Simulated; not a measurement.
# Ca2Pd6S8, a composed functional: a self-consistent calculation at fixed positions

Program: an electronic-structure code (development build), plane waves with its own PAW datasets. The cell is a known structure type with other elements put in, then strained and with its atoms displaced. It was generated, and needn't be a real material.

## Input

Lengths are in Å, energies in eV and positions fractional. Keys for the starting density, mixing and convergence are left out.

```yaml
crystal:
  lattice:
    - [6.334574, 0.006994, -0.116862]
    - [0.006994, 6.437725, -0.28938]
    - [-0.116862, -0.28938, 6.5297]
  atoms:
    - { symbol: Ca, position: [0.052621, 0.998666, 0.030802] }
    - { symbol: Ca, position: [0.485696, 0.485786, 0.488749] }
    - { symbol: Pd, position: [0.252222, 0.981401, 0.471808] }
    - { symbol: Pd, position: [0.485376, 0.746125, 0.02141] }
    - { symbol: Pd, position: [0.77589, 0.997193, 0.514374] }
    - { symbol: Pd, position: [0.51462, 0.240502, 0.990287] }
    - { symbol: Pd, position: [0.978767, 0.501875, 0.734908] }
    - { symbol: Pd, position: [0.969941, 0.508707, 0.248881] }
    - { symbol: S, position: [0.236074, 0.233663, 0.215929] }
    - { symbol: S, position: [0.248612, 0.733938, 0.744288] }
    - { symbol: S, position: [0.766968, 0.785573, 0.200979] }
    - { symbol: S, position: [0.782131, 0.222916, 0.715834] }
    - { symbol: S, position: [0.767441, 0.801702, 0.755555] }
    - { symbol: S, position: [0.792145, 0.219297, 0.249897] }
    - { symbol: S, position: [0.207702, 0.219215, 0.695969] }
    - { symbol: S, position: [0.240677, 0.766179, 0.237954] }
kpoints:
  mp_grid: { grid: [3, 3, 3], shift: [0.5, 0.0, 0.5] }
magnetization:
  spin_polarized: false
scf:
  occupations: { method: cold, width: 0.0119 }
  lower_state_search: "off"
hamiltonian:
  pseudopotentials: { kind: paw }
  xc: { exchange: r2scan, correlation: pbesol }
basis:
  ecutwfc: 500
```

## Result

- Free energy: -52887.6891 eV per cell, -3305.4806 eV per atom (its zero depends on the PAW datasets)
- Energy extrapolated to zero smearing: -52887.6891 eV per cell
- Valence electrons: 176
- k-points at the start of the run: 14
- Spin: not polarised

Electrons near each atom are the smooth valence density's integral over a sphere (radii in Å: Ca 1.40, Pd 1.40, S 1.32). The spheres may overlap, only waves up to 11 Å⁻¹ are summed, and the values aren't ionic charges.

| Atom | Electrons |
|---|---|
| Ca 1 | 9.18 |
| Ca 2 | 8.44 |
| Pd 3 | 18.11 |
| Pd 4 | 17.82 |
| Pd 5 | 18.29 |
| Pd 6 | 17.27 |
| Pd 7 | 17.69 |
| Pd 8 | 17.63 |
| S 9 | 5.74 |
| S 10 | 5.64 |
| S 11 | 5.89 |
| S 12 | 6.44 |
| S 13 | 5.74 |
| S 14 | 5.72 |
| S 15 | 5.81 |
| S 16 | 6.32 |

Long-wave Fourier components of the smooth valence density, as its integral over the cell times exp(-iG·r), in electrons:

| h k l | d, Å | Re | Im |
|---|---|---|---|
| 0 0 1 | 6.507 | -1.00 | -4.91 |
| 0 1 0 | 6.419 | 6.58 | 2.40 |
| 1 0 0 | 6.332 | 7.22 | 1.27 |
| 0 1 -1 | 4.788 | -15.9 | 3.88 |
| 1 0 -1 | 4.622 | -14.3 | -1.76 |
| 1 -1 0 | 4.508 | -16.1 | -3.51 |
| 1 1 0 | 4.507 | -7.88 | -4.38 |
| 1 0 1 | 4.458 | -22.6 | -0.23 |
| 0 1 1 | 4.379 | -8.89 | -0.69 |
| 1 1 -1 | 3.868 | 5.31 | -0.66 |
| 1 -1 1 | 3.771 | -5.34 | -3.81 |
| 1 -1 -1 | 3.643 | 2.47 | -0.89 |
| 1 1 1 | 3.561 | -8.38 | -3.72 |
| 0 0 2 | 3.253 | 12.9 | -10.4 |

This state isn't known to be the ground state.
